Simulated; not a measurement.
# Ca2Ti2O6, r2SCAN: a self-consistent calculation at fixed positions

Program: an electronic-structure code (development build), plane waves with its own PAW datasets. The cell matches entry 1011210 of the Crystallography Open Database, at 0.987 times its volume per atom.

## Input

Lengths are in Å, energies in eV and positions fractional. Keys for the starting density, mixing and convergence are left out.

```yaml
crystal:
  lattice:
    - [5.27953742, 0.0, 0.0]
    - [2.63976871, -2.67163314, -3.76099827]
    - [2.63976871, 2.67163314, -3.76099827]
  atoms:
    - { symbol: Ca, position: [0.0, 0.5, 0.5] }
    - { symbol: Ca, position: [0.5, 0.0, 0.0] }
    - { symbol: Ti, position: [0.25, 0.75, 0.75] }
    - { symbol: Ti, position: [0.75, 0.25, 0.25] }
    - { symbol: O, position: [0.0, 0.0, 0.0] }
    - { symbol: O, position: [0.5, 0.5, 0.5] }
    - { symbol: O, position: [0.0, 0.0, 0.5] }
    - { symbol: O, position: [0.5, 0.5, 0.0] }
    - { symbol: O, position: [0.0, 0.5, 0.0] }
    - { symbol: O, position: [0.5, 0.0, 0.5] }
kpoints:
  mp_grid: { grid: [4, 4, 4], shift: [0.0, 0.5, 0.5] }
magnetization:
  spin_polarized: false
scf:
  occupations: { method: fermi_dirac }
hamiltonian:
  pseudopotentials: { kind: paw }
  xc: r2scan
basis:
  ecutwfc: 500
```

## Result

- Free energy: -12081.4127 eV per cell, -1208.1413 eV per atom (its zero depends on the PAW datasets)
- Energy extrapolated to zero smearing: -12081.4127 eV per cell
- Valence electrons: 80
- k-points at the start of the run: 17
- Spin: not polarised

Electrons near each atom are the smooth valence density's integral over a sphere (radii in Å: Ca 1.40, Ti 1.40, O 0.95). The spheres may overlap, only waves up to 11 Å⁻¹ are summed, and the values aren't ionic charges.

| Atom | Electrons |
|---|---|
| Ca 1 | 8.40 |
| Ca 2 | 8.40 |
| Ti 3 | 12.83 |
| Ti 4 | 12.83 |
| O 5 | 5.85 |
| O 6 | 5.85 |
| O 7 | 5.85 |
| O 8 | 5.85 |
| O 9 | 5.85 |
| O 10 | 5.85 |

Long-wave Fourier components of the smooth valence density, as the integral over the cell of the density times exp(-iG·r), in electrons:

| h k l | d, Å | Re | Im |
|---|---|---|---|
| 0 1 1 | 3.761 | -13.7 | 0.00 |
| 1 1 0 | 3.756 | 13.7 | 0.00 |
| 1 0 1 | 3.756 | 13.7 | 0.00 |
| 0 1 -1 | 2.672 | 14.7 | 0.00 |
| 1 2 1 | 2.658 | -14.6 | 0.00 |
| 1 -1 0 | 2.658 | -14.6 | 0.00 |
| 1 0 -1 | 2.658 | -14.6 | 0.00 |
| 1 1 2 | 2.658 | -14.6 | 0.00 |
| 2 1 1 | 2.640 | 14.5 | 0.00 |
| 0 0 2 | 2.178 | 18.1 | 0.00 |
| 0 2 0 | 2.178 | 18.1 | 0.00 |
| 2 0 0 | 2.161 | 17.9 | 0.00 |
| 2 2 2 | 2.161 | 17.9 | 0.00 |
| 0 2 2 | 1.881 | 32.1 | 0.00 |

This state isn't known to be the ground state.
